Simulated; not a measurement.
# Sr2H2Br2, PBE: a self-consistent calculation at fixed positions

Program: an electronic-structure code (development build), plane waves with its own PAW datasets. The cell is a slab in vacuum. It was generated, and needn't be a real material.

## Input

Lengths are in Å, energies in eV and positions fractional. Keys for the starting density, mixing and convergence are left out.

```yaml
crystal:
  lattice:
    - [4.24678, 0.0, 0.0]
    - [-0.053891, 8.367863, 0.0]
    - [0.0, 0.0, 12.34626]
  atoms:
    - { symbol: Sr, position: [0.973902, 0.099657, 0.063858] }
    - { symbol: Sr, position: [0.488831, 0.750521, 0.144062] }
    - { symbol: H, position: [0.99835, 0.865318, 0.157736] }
    - { symbol: H, position: [0.530235, 0.949262, 0.004267] }
    - { symbol: Br, position: [0.991682, 0.465139, 0.205695] }
    - { symbol: Br, position: [0.503768, 0.060864, 0.269661] }
kpoints:
  mp_grid: { grid: [4, 2, 1], shift: [0.0, 0.5, 0.0] }
magnetization:
  spin_polarized: false
scf:
  occupations: { method: fermi_dirac, width: 0.0219 }
  lower_state_search: "off"
hamiltonian:
  pseudopotentials: { kind: paw }
  xc: pbe
basis:
  ecutwfc: 420
```

## Result

- Free energy: -12692.6062 eV per cell, -2115.4344 eV per atom (its zero depends on the PAW datasets)
- Energy extrapolated to zero smearing: -12692.6062 eV per cell
- Valence electrons: 36
- k-points at the start of the run: 4
- Spin: not polarised

Electrons near each atom are the smooth valence density's integral over a sphere (radii in Å: Sr 1.40, H 0.66, Br 1.40). The spheres may overlap, only waves up to 11 Å⁻¹ are summed, and the values aren't ionic charges.

| Atom | Electrons |
|---|---|
| Sr 1 | 7.98 |
| Sr 2 | 8.02 |
| H 3 | 0.67 |
| H 4 | 0.64 |
| Br 5 | 6.04 |
| Br 6 | 6.05 |

Long-wave Fourier components of the smooth valence density, as the integral over the cell of the density times exp(-iG·r), in electrons:

| h k l | d, Å | Re | Im |
|---|---|---|---|
| 0 0 1 | 12.346 | 16.7 | -25.2 |
| 0 1 0 | 8.368 | 8.52 | 1.01 |
| 0 1 1 | 6.927 | 6.82 | -1.63 |
| 0 1 -1 | 6.927 | 3.61 | 4.63 |
| 0 0 2 | 6.173 | -6.51 | -16.1 |
| 0 1 2 | 4.968 | 8.82 | -2.50 |
| 0 1 -2 | 4.968 | -0.17 | -0.65 |
| 1 0 0 | 4.247 | -0.04 | 1.16 |
| 0 2 0 | 4.184 | 4.04 | -5.36 |
| 0 0 3 | 4.115 | -5.44 | -1.71 |
| 1 0 1 | 4.016 | 3.45 | 2.60 |
| 1 0 -1 | 4.016 | 2.68 | -0.79 |
| 0 2 1 | 3.963 | -2.94 | -5.99 |
| 0 2 -1 | 3.963 | 2.15 | -0.35 |

This state isn't known to be the ground state.
